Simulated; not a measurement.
# GaAg, ωPBEh with spin-orbit coupling: a self-consistent calculation at fixed positions

Program: an electronic-structure code (development build), plane waves with its own PAW datasets. The cell is strained, with displaced atoms. It was generated, and needn't be a real material.

## Input

Lengths are in Å, energies in eV and positions fractional. Keys for the starting density, mixing and convergence are left out.

```yaml
crystal:
  lattice:
    - [3.164159, -0.001882, 0.012739]
    - [-0.001882, 3.194901, 0.024853]
    - [0.012739, 0.024853, 3.198206]
  atoms:
    - { symbol: Ga, position: [0.487056, 0.512791, 0.532045] }
    - { symbol: Ag, position: [0.026642, 0.036363, 0.024743] }
kpoints:
  mp_grid: { grid: [3, 3, 3], shift: [0, 0, 0] }
magnetization:
  noncollinear: true
  spin_orbit: true
scf:
  occupations: { method: fermi_dirac }
hamiltonian:
  pseudopotentials: { kind: paw_fr }
  xc: wpbeh
basis:
  ecutwfc: 420
```

## Result

The hybrid ran on the mesh above. Its free energy and density were then corrected to a 6×6×6 mesh, by adding the change that a PBE run showed between the two meshes.

- Free energy: -11372.8232 eV per cell, -5686.4116 eV per atom (its zero depends on the PAW datasets)
- Valence electrons: 32
- k-points at the start of the run: 14
- Spin: spinor wavefunctions, with every site's spin moment under 0.01 μB

Electrons near each atom are the smooth valence density's integral over a sphere (radii in Å: Ga 1.40, Ag 1.40). The spheres may overlap, only waves up to 11 Å⁻¹ are summed, and the values aren't ionic charges.

| Atom | Electrons |
|---|---|
| Ga 1 | 12.06 |
| Ag 2 | 18.24 |

Long-wave Fourier components of the smooth valence density, as its integral over the cell times exp(-iG·r), in electrons:

| h k l | d, Å | Re | Im |
|---|---|---|---|
| 0 0 1 | 3.198 | 3.87 | -0.17 |
| 0 1 0 | 3.195 | 3.51 | -2.24 |
| 1 0 0 | 3.164 | 3.63 | -2.96 |
| 0 1 1 | 2.278 | 16.4 | -5.80 |
| 1 0 1 | 2.258 | 16.7 | -4.00 |
| 1 -1 0 | 2.249 | 17.1 | 1.80 |
| 1 1 0 | 2.247 | 16.5 | -3.73 |
| 0 1 -1 | 2.243 | 17.1 | 0.20 |
| 1 0 -1 | 2.240 | 16.9 | 1.98 |
| 1 1 1 | 1.853 | -0.04 | -2.62 |
| 1 -1 -1 | 1.844 | 1.17 | -0.72 |
| 1 -1 1 | 1.835 | 0.86 | -0.44 |
| 1 1 -1 | 1.824 | 0.79 | -3.04 |
| 0 0 2 | 1.599 | 10.8 | -4.02 |

This state isn't known to be the ground state.
